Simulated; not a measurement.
# Yb2Cs2Se6Zn2, r2SCAN +U: a self-consistent calculation at fixed positions

Program: an electronic-structure code (development build), plane waves with its own PAW datasets. The cell is a crystal's, with a point defect. It was generated, and needn't be a real material.

## Input

Lengths are in Å, energies in eV and positions fractional. Keys for the starting density, mixing and convergence are left out.

```yaml
crystal:
  lattice:
    - [4.090316, -0.032421, 0.037416]
    - [2.107798, -7.875207, 0.008006]
    - [-0.098975, -0.014652, -10.613206]
  symmetry: { detect: false, time_reversal: true }
  atoms:
    - { symbol: Yb, position: [0.997805, 0.961482, 0.996888] }
    - { symbol: Yb, position: [0.962087, 0.017013, 0.504482] }
    - { symbol: Cs, position: [0.701041, 0.524346, 0.751254] }
    - { symbol: Cs, position: [0.282569, 0.462607, 0.229853] }
    - { symbol: Se, position: [0.375904, 0.249981, 0.938782] }
    - { symbol: Se, position: [0.624019, 0.777088, 0.438775] }
    - { symbol: Se, position: [0.589386, 0.765977, 0.074652] }
    - { symbol: Zn, position: [0.316479, 0.245286, 0.537783] }
    - { symbol: Se, position: [0.000331, 0.932867, 0.738732] }
    - { symbol: Se, position: [0.963923, 0.097178, 0.233459] }
    - { symbol: Se, position: [0.46303, 0.046385, 0.767509] }
    - { symbol: Zn, position: [0.517846, 0.931391, 0.255755] }
kpoints:
  mp_grid: { grid: [5, 3, 2], shift: [0.5, 0.0, 0.0] }
magnetization:
  spin_polarized: false
scf:
  occupations: { method: fermi_dirac }
hamiltonian:
  pseudopotentials: { kind: paw }
  xc: r2scan
  hubbard:
    projectors: all-electron-ortho-atomic
    sites: [{ species: Zn, l: d, u_eff: 2.87 }]
basis:
  ecutwfc: 500
```

## Result

- Free energy: -78513.5749 eV per cell, -6542.7979 eV per atom (its zero depends on the PAW datasets)
- Energy extrapolated to zero smearing: -78513.4417 eV per cell
- Valence electrons: 186
- k-points at the start of the run: 16
- Spin: not polarised

Electrons near each atom are the smooth valence density's integral over a sphere (radii in Å: Yb 1.40, Cs 1.40, Se 1.40, Zn 1.40). The spheres may overlap, only waves up to 11 Å⁻¹ are summed, and the values aren't ionic charges.

| Atom | Electrons |
|---|---|
| Yb 1 | 22.15 |
| Yb 2 | 22.18 |
| Cs 3 | 6.68 |
| Cs 4 | 6.70 |
| Se 5 | 15.06 |
| Se 6 | 15.17 |
| Se 7 | 15.30 |
| Zn 8 | 11.11 |
| Se 9 | 15.61 |
| Se 10 | 15.28 |
| Se 11 | 15.42 |
| Zn 12 | 11.65 |

Eigenvalues of the Hubbard occupation matrices (for one spin):

- Zn 8 3d: 1.00 1.00 1.00 1.00 1.00
- Zn 12 3d: 0.99 1.00 1.00 1.00 1.00

Long-wave Fourier components of the smooth valence density, as its integral over the cell times exp(-iG·r), in electrons:

| h k l | d, Å | Re | Im |
|---|---|---|---|
| 0 0 1 | 10.612 | 5.45 | 0.52 |
| 0 1 0 | 7.858 | 84.3 | 3.86 |
| 0 1 1 | 6.324 | 10.6 | 6.60 |
| 0 1 -1 | 6.306 | -13.1 | -2.52 |
| 0 0 2 | 5.306 | 16.0 | 0.55 |
| 0 1 2 | 4.403 | 12.7 | 4.04 |
| 0 1 -2 | 4.391 | 1.94 | 2.98 |
| 1 1 0 | 3.973 | 3.28 | 0.52 |
| 1 0 0 | 3.942 | 5.42 | 3.72 |
| 0 2 0 | 3.929 | 25.9 | 9.55 |
| 1 1 -1 | 3.742 | 18.0 | 4.64 |
| 1 0 -1 | 3.718 | -15.6 | -8.55 |
| 1 1 1 | 3.700 | -14.4 | 4.81 |
| 0 2 1 | 3.688 | -3.91 | 20.8 |

This state isn't known to be the ground state.
